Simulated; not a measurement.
# Cd2S6P2, r2SCAN: a self-consistent calculation at fixed positions

Program: an electronic-structure code (development build), plane waves with its own PAW datasets. The cell is a crystal's, with a point defect. It was generated, and needn't be a real material.

## Input

Lengths are in Å, energies in eV and positions fractional. Keys for the starting density, mixing and convergence are left out.

```yaml
crystal:
  lattice:
    - [3.065755, 5.32692, 0.016949]
    - [-3.083696, 5.337279, -0.002255]
    - [-3.05767, 1.791398, 6.41573]
  atoms:
    - { symbol: Cd, position: [0.333261, 0.336529, 0.987379] }
    - { symbol: Cd, position: [0.666228, 0.654945, 0.025448] }
    - { symbol: S, position: [0.055944, 0.891986, 0.17444] }
    - { symbol: P, position: [0.934111, 0.118161, 0.830795] }
    - { symbol: S, position: [0.776286, 0.126586, 0.261415] }
    - { symbol: S, position: [0.093176, 0.509723, 0.257672] }
    - { symbol: S, position: [0.378966, 0.850924, 0.260211] }
    - { symbol: P, position: [0.224532, 0.864885, 0.740773] }
    - { symbol: S, position: [0.898826, 0.488095, 0.735894] }
    - { symbol: S, position: [0.607324, 0.166874, 0.736383] }
kpoints:
  mp_grid: { grid: [4, 4, 3], shift: [0.0, 0.5, 0.0] }
magnetization:
  spin_polarized: false
scf:
  occupations: { method: fermi_dirac }
  lower_state_search: "off"
hamiltonian:
  pseudopotentials: { kind: paw }
  xc: r2scan
basis:
  ecutwfc: 500
```

## Result

- Free energy: -23489.8323 eV per cell, -2348.9832 eV per atom (its zero depends on the PAW datasets)
- Energy extrapolated to zero smearing: -23489.8210 eV per cell
- Valence electrons: 86
- k-points at the start of the run: 24
- Spin: not polarised

Electrons near each atom are the smooth valence density's integral over a sphere (radii in Å: Cd 1.40, S 1.32, P 1.39). The spheres may overlap, only waves up to 11 Å⁻¹ are summed, and the values aren't ionic charges.

| Atom | Electrons |
|---|---|
| Cd 1 | 18.70 |
| Cd 2 | 18.67 |
| S 3 | 6.23 |
| P 4 | 5.76 |
| S 5 | 5.56 |
| S 6 | 5.39 |
| S 7 | 5.54 |
| P 8 | 4.67 |
| S 9 | 5.51 |
| S 10 | 5.54 |

Long-wave Fourier components of the smooth valence density, as the integral over the cell of the density times exp(-iG·r), in electrons:

| h k l | d, Å | Re | Im |
|---|---|---|---|
| 0 0 1 | 6.423 | 37.8 | -2.97 |
| 1 0 0 | 5.136 | -8.04 | 0.60 |
| 0 1 1 | 5.136 | -5.66 | -1.41 |
| 1 1 0 | 5.135 | -7.39 | 0.27 |
| 0 1 0 | 4.675 | -11.2 | -0.89 |
| 1 1 1 | 4.671 | -12.3 | -0.86 |
| 1 0 -1 | 4.643 | -11.6 | 0.25 |
| 1 0 1 | 3.583 | -13.7 | -1.05 |
| 1 1 -1 | 3.570 | -10.3 | 0.51 |
| 0 1 2 | 3.568 | -10.4 | 0.81 |
| 0 0 2 | 3.211 | 8.41 | -2.89 |
| 0 1 -1 | 3.130 | -20.1 | 0.66 |
| 1 1 2 | 3.127 | -19.6 | 0.10 |
| 1 0 -2 | 3.111 | -21.5 | -1.63 |

This state isn't known to be the ground state.
